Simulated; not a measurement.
# KRhRb2F6, PBE: a self-consistent calculation at fixed positions

Program: an electronic-structure code (development build), plane waves with its own PAW datasets. The cell is a known structure type with other elements put in, at an estimated volume. It was generated, and needn't be a real material.

## Input

Lengths are in Å, energies in eV and positions fractional. Keys for the starting density, mixing and convergence are left out.

```yaml
crystal:
  lattice:
    - [0.0, 4.354798, 4.354798]
    - [4.354798, 0.0, 4.354798]
    - [4.354798, 4.354798, 0.0]
  atoms:
    - { symbol: K, position: [0.5, 0.5, 0.5] }
    - { symbol: Rh, position: [0.0, 0.0, 0.0] }
    - { symbol: Rb, position: [0.25, 0.25, 0.25] }
    - { symbol: Rb, position: [0.75, 0.75, 0.75] }
    - { symbol: F, position: [0.766, 0.234, 0.234] }
    - { symbol: F, position: [0.234, 0.766, 0.234] }
    - { symbol: F, position: [0.234, 0.766, 0.766] }
    - { symbol: F, position: [0.766, 0.234, 0.766] }
    - { symbol: F, position: [0.234, 0.234, 0.766] }
    - { symbol: F, position: [0.766, 0.766, 0.234] }
kpoints:
  mp_grid: { grid: [4, 4, 4], shift: [0.0, 0.0, 0.0] }
magnetization:
  spin_polarized: false
scf:
  occupations: { method: fermi_dirac }
  lower_state_search: "off"
hamiltonian:
  pseudopotentials: { kind: paw }
  xc: pbe
basis:
  ecutwfc: 420
```

## Result

- Free energy: -19332.0252 eV per cell, -1933.2025 eV per atom (its zero depends on the PAW datasets)
- Energy extrapolated to zero smearing: -19332.0251 eV per cell
- Valence electrons: 86
- k-points at the start of the run: 8
- Spin: not polarised

Electrons near each atom are the smooth valence density's integral over a sphere (radii in Å: K 1.40, Rh 1.40, Rb 1.40, F 0.96). The spheres may overlap, only waves up to 11 Å⁻¹ are summed, and the values aren't ionic charges.

| Atom | Electrons |
|---|---|
| K 1 | 8.10 |
| Rh 2 | 16.34 |
| Rb 3 | 7.45 |
| Rb 4 | 7.45 |
| F 5 | 6.69 |
| F 6 | 6.69 |
| F 7 | 6.69 |
| F 8 | 6.69 |
| F 9 | 6.69 |
| F 10 | 6.69 |

Long-wave Fourier components of the smooth valence density, as its integral over the cell times exp(-iG·r), in electrons:

| h k l | d, Å | Re | Im |
|---|---|---|---|
| 0 0 1 | 5.029 | 10.8 | 0.00 |
| 0 1 0 | 5.029 | 10.8 | 0.00 |
| 1 0 0 | 5.029 | 10.8 | 0.00 |
| 1 1 1 | 5.029 | 10.8 | 0.00 |
| 0 1 1 | 4.355 | 20.8 | 0.00 |
| 1 0 1 | 4.355 | 20.8 | 0.00 |
| 1 1 0 | 4.355 | 20.8 | 0.00 |
| 1 2 1 | 3.079 | 13.8 | 0.00 |
| 2 1 1 | 3.079 | 13.8 | 0.00 |
| 0 1 -1 | 3.079 | 13.8 | 0.00 |
| 1 0 -1 | 3.079 | 13.8 | 0.00 |
| 1 1 2 | 3.079 | 13.8 | 0.00 |
| 1 -1 0 | 3.079 | 13.8 | 0.00 |
| 0 1 2 | 2.626 | 3.93 | 0.00 |

This state isn't known to be the ground state.
